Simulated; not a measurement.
# SrCl2, a composed functional: a self-consistent calculation at fixed positions

Program: an electronic-structure code (development build), plane waves with its own PAW datasets. The cell matches entry 1010899 of the Crystallography Open Database, at 1.005 times its volume per atom.

## Input

Lengths are in Å, energies in eV and positions fractional. Keys for the starting density, mixing and convergence are left out.

```yaml
crystal:
  lattice:
    - [0.0, 3.50622274, 3.50622274]
    - [3.50622274, 0.0, 3.50622274]
    - [3.50622274, 3.50622274, 0.0]
  atoms:
    - { symbol: Sr, position: [0.0, 0.0, 0.0] }
    - { symbol: Cl, position: [0.25, 0.25, 0.25] }
    - { symbol: Cl, position: [0.75, 0.75, 0.75] }
kpoints:
  mp_grid: { grid: [5, 5, 5], shift: [0.0, 0.0, 0.0] }
magnetization:
  spin_polarized: false
scf:
  occupations: { method: fermi_dirac }
  lower_state_search: "off"
hamiltonian:
  pseudopotentials: { kind: paw }
  xc: { exchange: { pbe: 0.3, rpw86: 0.7 }, correlation: pbe }
basis:
  ecutwfc: 420
```

## Result

- Free energy: -5758.8502 eV per cell, -1919.6167 eV per atom (its zero depends on the PAW datasets)
- Energy extrapolated to zero smearing: -5758.8502 eV per cell
- Valence electrons: 24
- k-points at the start of the run: 10
- Spin: not polarised

Electrons near each atom are the smooth valence density's integral over a sphere (radii in Å: Sr 1.40, Cl 1.28). The spheres may overlap, only waves up to 11 Å⁻¹ are summed, and the values aren't ionic charges.

| Atom | Electrons |
|---|---|
| Sr 1 | 7.96 |
| Cl 2 | 6.26 |
| Cl 3 | 6.26 |

Long-wave Fourier components of the smooth valence density, as its integral over the cell times exp(-iG·r), in electrons:

| h k l | d, Å | Re | Im |
|---|---|---|---|
| 0 0 1 | 4.049 | 6.13 | 0.00 |
| 0 1 0 | 4.049 | 6.13 | 0.00 |
| 1 0 0 | 4.049 | 6.13 | 0.00 |
| 1 1 1 | 4.049 | 6.13 | 0.00 |
| 0 1 1 | 3.506 | -3.21 | 0.00 |
| 1 0 1 | 3.506 | -3.21 | 0.00 |
| 1 1 0 | 3.506 | -3.21 | 0.00 |
| 0 1 -1 | 2.479 | 8.65 | 0.00 |
| 1 0 -1 | 2.479 | 8.65 | 0.00 |
| 1 1 2 | 2.479 | 8.65 | 0.00 |
| 1 -1 0 | 2.479 | 8.65 | 0.00 |
| 1 2 1 | 2.479 | 8.65 | 0.00 |
| 2 1 1 | 2.479 | 8.65 | 0.00 |
| 0 1 2 | 2.114 | 2.64 | 0.00 |

This state isn't known to be the ground state.
